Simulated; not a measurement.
# Se8Zn4Au2P2, r2SCAN: a self-consistent calculation at fixed positions

Program: an electronic-structure code (development build), plane waves with its own PAW datasets. The cell is a known structure type with other elements put in, at an estimated volume. It was generated, and needn't be a real material.

## Input

Lengths are in Å, energies in eV and positions fractional. Keys for the starting density, mixing and convergence are left out.

```yaml
crystal:
  lattice:
    - [6.296511, 0.0, 0.0]
    - [0.0, 6.501229, 0.0]
    - [-0.600172, 0.0, 8.941612]
  atoms:
    - { symbol: Se, position: [0.8824, 0.4914, 0.2306] }
    - { symbol: Se, position: [0.1176, 0.9914, 0.7694] }
    - { symbol: Se, position: [0.1176, 0.5086, 0.7694] }
    - { symbol: Se, position: [0.8824, 0.0086, 0.2306] }
    - { symbol: Zn, position: [0.4242, 0.25, 0.15382] }
    - { symbol: Zn, position: [0.5758, 0.75, 0.84618] }
    - { symbol: Se, position: [0.302, 0.25, 0.5111] }
    - { symbol: Se, position: [0.698, 0.75, 0.4889] }
    - { symbol: Au, position: [0.0, 0.5, 0.0] }
    - { symbol: Au, position: [0.0, 0.0, 0.0] }
    - { symbol: P, position: [0.2843, 0.25, 0.7296] }
    - { symbol: P, position: [0.7157, 0.75, 0.2704] }
    - { symbol: Zn, position: [0.7896, 0.25, 0.54139] }
    - { symbol: Zn, position: [0.2104, 0.75, 0.45861] }
    - { symbol: Se, position: [0.5623, 0.25, 0.8456] }
    - { symbol: Se, position: [0.4377, 0.75, 0.1544] }
kpoints:
  mp_grid: { grid: [3, 3, 2], shift: [0.5, 0.5, 0.5] }
magnetization:
  spin_polarized: false
scf:
  occupations: { method: fermi_dirac, width: 0.0127 }
  lower_state_search: "off"
hamiltonian:
  pseudopotentials: { kind: paw }
  xc: r2scan
basis:
  ecutwfc: 500
```

## Result

- Free energy: -84965.9130 eV per cell, -5310.3696 eV per atom (its zero depends on the PAW datasets)
- Energy extrapolated to zero smearing: -84965.9090 eV per cell
- Valence electrons: 224
- k-points at the start of the run: 6
- Spin: not polarised

Electrons near each atom are the smooth valence density's integral over a sphere (radii in Å: Se 1.40, Zn 1.40, Au 1.40, P 1.39). The spheres may overlap, only waves up to 11 Å⁻¹ are summed, and the values aren't ionic charges.

| Atom | Electrons |
|---|---|
| Se 1 | 15.62 |
| Se 2 | 15.62 |
| Se 3 | 15.62 |
| Se 4 | 15.62 |
| Zn 5 | 10.74 |
| Zn 6 | 10.74 |
| Se 7 | 15.34 |
| Se 8 | 15.34 |
| Au 9 | 18.15 |
| Au 10 | 18.15 |
| P 11 | 6.49 |
| P 12 | 6.49 |
| Zn 13 | 10.70 |
| Zn 14 | 10.70 |
| Se 15 | 15.33 |
| Se 16 | 15.33 |

Long-wave Fourier components of the smooth valence density, as its integral over the cell times exp(-iG·r), in electrons:

| h k l | d, Å | Re | Im |
|---|---|---|---|
| 0 0 1 | 8.942 | 19.8 | 0.00 |
| 1 0 0 | 6.282 | 24.8 | 0.00 |
| 1 0 -1 | 5.310 | -7.77 | 0.00 |
| 0 1 1 | 5.258 | 17.1 | 0.00 |
| 0 1 -1 | 5.258 | -17.1 | 0.00 |
| 1 0 1 | 4.986 | 39.1 | 0.00 |
| 1 1 0 | 4.518 | -8.85 | 0.00 |
| 1 -1 0 | 4.518 | 8.85 | 0.00 |
| 0 0 2 | 4.471 | -0.07 | 0.00 |
| 1 1 -1 | 4.113 | 15.5 | 0.00 |
| 1 -1 -1 | 4.113 | -15.5 | 0.00 |
| 1 1 1 | 3.956 | -0.33 | 0.00 |
| 1 -1 1 | 3.956 | 0.33 | 0.00 |
| 1 0 -2 | 3.764 | 7.87 | 0.00 |

This state isn't known to be the ground state.
